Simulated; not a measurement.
# Ni2Cr4O8, PBE +U: a self-consistent calculation at fixed positions

Program: an electronic-structure code (development build), plane waves with its own PAW datasets. The cell matches entry 2009227 of the Crystallography Open Database, at 1.018 times its volume per atom.

## Input

Lengths are in Å, energies in eV and positions fractional. Keys for the starting density, mixing and convergence are left out.

```yaml
crystal:
  lattice:
    - [-2.92271581, 2.92271581, 4.26601214]
    - [2.92271581, -2.92271581, 4.26601214]
    - [2.92271581, 2.92271581, -4.26601214]
  atoms:
    - { symbol: Ni, position: [0.625, 0.375, 0.25] }
    - { symbol: Ni, position: [0.375, 0.625, 0.75] }
    - { symbol: Cr, position: [0.0, 0.0, 0.0] }
    - { symbol: Cr, position: [0.0, 0.5, 0.0] }
    - { symbol: Cr, position: [0.5, 0.0, 0.5] }
    - { symbol: Cr, position: [0.0, 0.0, 0.5] }
    - { symbol: O, position: [0.2158, 0.2337, 0.9821] }
    - { symbol: O, position: [0.2337, 0.7516, 0.0179] }
    - { symbol: O, position: [0.7516, 0.2337, 0.5179] }
    - { symbol: O, position: [0.2337, 0.2158, 0.4821] }
    - { symbol: O, position: [0.7842, 0.7663, 0.0179] }
    - { symbol: O, position: [0.7663, 0.7842, 0.5179] }
    - { symbol: O, position: [0.2484, 0.7663, 0.4821] }
    - { symbol: O, position: [0.7663, 0.2484, 0.9821] }
kpoints:
  mp_grid: { grid: [4, 4, 4], shift: [0.0, 0.0, 0.0] }
magnetization:
  spin_polarized: true
scf:
  occupations: { method: cold, width: 0.0505 }
hamiltonian:
  pseudopotentials: { kind: paw }
  xc: pbe
  hubbard:
    projectors: all-electron-ortho-atomic
    sites:
      - { species: Cr, l: d, u_eff: 4.08 }
      - { species: Ni, l: d, u_eff: 3.45 }
total_charge: -1
basis:
  ecutwfc: 420
```

## Result

- Free energy: -29709.0534 eV per cell, -2122.0752 eV per atom (its zero depends on the PAW datasets)
- Energy extrapolated to zero smearing: -29709.0538 eV per cell
- Valence electrons: 141
- k-points at the start of the run: 36 (the crystal's symmetry wasn't imposed)
- Spin: collinear
- Total spin moment of the cell: about -9.0 μB

Electrons near each atom are the smooth valence density's integral over a sphere (radii in Å: Ni 1.38, Cr 1.40, O 0.95). The spheres may overlap, only waves up to 11 Å⁻¹ are summed, and the values aren't ionic charges. The spin moments are the program's own, from other spheres that don't overlap.

| Atom | Electrons | Spin moment, μB |
|---|---|---|
| Ni 1 | 17.81 | 1.28 |
| Ni 2 | 17.81 | 1.28 |
| Cr 3 | 14.10 | -2.52 |
| Cr 4 | 14.10 | -2.52 |
| Cr 5 | 14.10 | -2.52 |
| Cr 6 | 14.10 | -2.52 |
| O 7 | 5.79 | 0.07 |
| O 8 | 5.79 | 0.07 |
| O 9 | 5.79 | 0.06 |
| O 10 | 5.79 | 0.06 |
| O 11 | 5.79 | 0.06 |
| O 12 | 5.79 | 0.07 |
| O 13 | 5.79 | 0.07 |
| O 14 | 5.79 | 0.06 |

Long-wave Fourier components of the smooth valence density, as its integral over the cell times exp(-iG·r), in electrons:

| h k l | d, Å | Re | Im |
|---|---|---|---|
| 0 1 0 | 4.822 | 5.40 | 0.00 |
| 0 1 -1 | 4.822 | -5.40 | 0.00 |
| 1 0 0 | 4.822 | 5.40 | 0.00 |
| 1 0 -1 | 4.822 | 5.40 | 0.00 |
| 0 2 -1 | 2.969 | -27.8 | 0.05 |
| 1 1 0 | 2.969 | 27.8 | 0.00 |
| 1 1 -2 | 2.969 | -27.8 | 0.00 |
| 2 0 -1 | 2.969 | 27.8 | 0.05 |
| 1 -1 1 | 2.923 | -27.2 | -0.05 |
| 1 -1 -1 | 2.923 | 27.2 | 0.05 |
| 1 2 -2 | 2.557 | 31.2 | -0.05 |
| 1 2 -1 | 2.557 | 31.2 | -0.05 |
| 2 1 -2 | 2.557 | 31.2 | 0.05 |
| 2 1 -1 | 2.557 | -31.2 | -0.05 |

This state isn't known to be the ground state.
